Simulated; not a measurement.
# Fe4Nd4Mg2, r2SCAN: a self-consistent calculation at fixed positions

Program: an electronic-structure code (development build), plane waves with its own PAW datasets. The cell is a known structure type with other elements put in, at an estimated volume. It was generated, and needn't be a real material.

## Input

Lengths are in Å, energies in eV and positions fractional. Keys for the starting density, mixing and convergence are left out.

```yaml
crystal:
  lattice:
    - [7.790937, 0.0, 0.0]
    - [0.0, 7.790937, 0.0]
    - [0.0, 0.0, 3.844316]
  atoms:
    - { symbol: Fe, position: [0.3783, 0.8783, 0.0] }
    - { symbol: Fe, position: [0.1217, 0.3783, 0.0] }
    - { symbol: Fe, position: [0.6217, 0.1217, 0.0] }
    - { symbol: Fe, position: [0.8783, 0.6217, 0.0] }
    - { symbol: Nd, position: [0.17225, 0.67225, 0.5] }
    - { symbol: Nd, position: [0.32775, 0.17225, 0.5] }
    - { symbol: Nd, position: [0.82775, 0.32775, 0.5] }
    - { symbol: Nd, position: [0.67225, 0.82775, 0.5] }
    - { symbol: Mg, position: [0.0, 0.0, 0.0] }
    - { symbol: Mg, position: [0.5, 0.5, 0.0] }
kpoints:
  mp_grid: { grid: [3, 3, 5], shift: [0.5, 0.5, 0.0] }
magnetization:
  spin_polarized: false
scf:
  occupations: { method: gaussian, width: 0.0429 }
  lower_state_search: standard
hamiltonian:
  pseudopotentials: { kind: paw }
  xc: r2scan
basis:
  ecutwfc: 500
```

## Result

- Free energy: -51159.5433 eV per cell, -5115.9543 eV per atom (its zero depends on the PAW datasets)
- Energy extrapolated to zero smearing: -51159.5163 eV per cell
- Valence electrons: 140
- k-points at the start of the run: 23 (the crystal's symmetry wasn't imposed)
- Spin: not polarised

Electrons near each atom are the smooth valence density's integral over a sphere (radii in Å: Fe 1.40, Nd 1.40, Mg 1.40). The spheres may overlap, only waves up to 11 Å⁻¹ are summed, and the values aren't ionic charges.

| Atom | Electrons |
|---|---|
| Fe 1 | 15.46 |
| Fe 2 | 15.46 |
| Fe 3 | 15.46 |
| Fe 4 | 15.46 |
| Nd 5 | 11.52 |
| Nd 6 | 11.52 |
| Nd 7 | 11.52 |
| Nd 8 | 11.52 |
| Mg 9 | 8.87 |
| Mg 10 | 8.87 |

Long-wave Fourier components of the smooth valence density, as its integral over the cell times exp(-iG·r), in electrons:

| h k l | d, Å | Re | Im |
|---|---|---|---|
| 1 1 0 | 5.509 | -22.0 | 0.00 |
| 1 -1 0 | 5.509 | -22.0 | 0.00 |
| 0 2 0 | 3.896 | -1.33 | 0.00 |
| 2 0 0 | 3.896 | -1.30 | 0.00 |
| 0 0 1 | 3.844 | 33.8 | 0.00 |
| 1 2 0 | 3.484 | 11.8 | 0.00 |
| 1 -2 0 | 3.484 | -11.8 | 0.00 |
| 2 1 0 | 3.484 | -11.7 | 0.00 |
| 2 -1 0 | 3.484 | 11.7 | 0.00 |
| 1 1 1 | 3.153 | -3.86 | 0.00 |
| 1 1 -1 | 3.153 | -3.86 | 0.00 |
| 1 -1 1 | 3.153 | -3.86 | 0.00 |
| 1 -1 -1 | 3.153 | -3.86 | 0.00 |
| 2 2 0 | 2.755 | 20.9 | 0.00 |

This state isn't known to be the ground state.
